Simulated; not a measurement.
# C2Pb2Cl2O4, PBE: a self-consistent calculation at fixed positions

Program: an electronic-structure code (development build), plane waves with its own PAW datasets. The cell is a crystal's, with a point defect. It was generated, and needn't be a real material.

## Input

Lengths are in Å, energies in eV and positions fractional. Keys for the starting density, mixing and convergence are left out.

```yaml
crystal:
  lattice:
    - [2.908729, 2.869355, -0.050576]
    - [2.924938, -2.885756, -0.011909]
    - [0.942249, 0.059415, -9.249035]
  atoms:
    - { symbol: C, position: [0.608535, 0.383489, 0.498542] }
    - { symbol: C, position: [0.376781, 0.620044, 0.500729] }
    - { symbol: Pb, position: [0.308955, 0.293066, 0.880625] }
    - { symbol: Cl, position: [0.715952, 0.72772, 0.117176] }
    - { symbol: O, position: [0.795895, 0.293121, 0.602998] }
    - { symbol: O, position: [0.65664, 0.1897, 0.381198] }
    - { symbol: O, position: [0.192999, 0.664522, 0.395333] }
    - { symbol: O, position: [0.344371, 0.763391, 0.619367] }
    - { symbol: Cl, position: [0.780331, 0.744533, 0.777558] }
    - { symbol: Pb, position: [0.216652, 0.230037, 0.234387] }
kpoints:
  mp_grid: { grid: [5, 5, 2], shift: [0.5, 0.5, 0.0] }
magnetization:
  spin_polarized: false
scf:
  occupations: { method: fermi_dirac }
  lower_state_search: "off"
hamiltonian:
  pseudopotentials: { kind: paw }
  xc: pbe
basis:
  ecutwfc: 420
```

## Result

- Free energy: -28740.9235 eV per cell, -2874.0924 eV per atom (its zero depends on the PAW datasets)
- Energy extrapolated to zero smearing: -28740.9225 eV per cell
- Valence electrons: 74
- k-points at the start of the run: 26
- Spin: not polarised

Electrons near each atom are the smooth valence density's integral over a sphere (radii in Å: C 1.06, Pb 1.40, Cl 1.28, O 0.95). The spheres may overlap, only waves up to 11 Å⁻¹ are summed, and the values aren't ionic charges.

| Atom | Electrons |
|---|---|
| C 1 | 5.20 |
| C 2 | 5.70 |
| Pb 3 | 11.73 |
| Cl 4 | 6.21 |
| O 5 | 5.80 |
| O 6 | 5.78 |
| O 7 | 5.91 |
| O 8 | 5.88 |
| Cl 9 | 6.16 |
| Pb 10 | 11.85 |

Long-wave Fourier components of the smooth valence density, as its integral over the cell times exp(-iG·r), in electrons:

| h k l | d, Å | Re | Im |
|---|---|---|---|
| 0 0 1 | 9.238 | -8.70 | -2.04 |
| 0 0 2 | 4.619 | -4.20 | 4.69 |
| 0 1 0 | 4.098 | -7.89 | -9.00 |
| 1 0 0 | 4.070 | -8.07 | -8.58 |
| 1 0 1 | 3.852 | -1.96 | -5.76 |
| 0 1 1 | 3.847 | -2.49 | -5.69 |
| 0 1 -1 | 3.653 | 8.46 | -0.27 |
| 1 0 -1 | 3.609 | 7.03 | -0.13 |
| 1 0 2 | 3.197 | 3.38 | 2.05 |
| 0 1 2 | 3.177 | 4.07 | 2.14 |
| 0 0 3 | 3.079 | -6.35 | 7.27 |
| 0 1 -2 | 2.965 | -13.2 | 5.11 |
| 1 0 -2 | 2.928 | -13.1 | 5.34 |
| 1 1 0 | 2.899 | -2.57 | 3.31 |

This state isn't known to be the ground state.
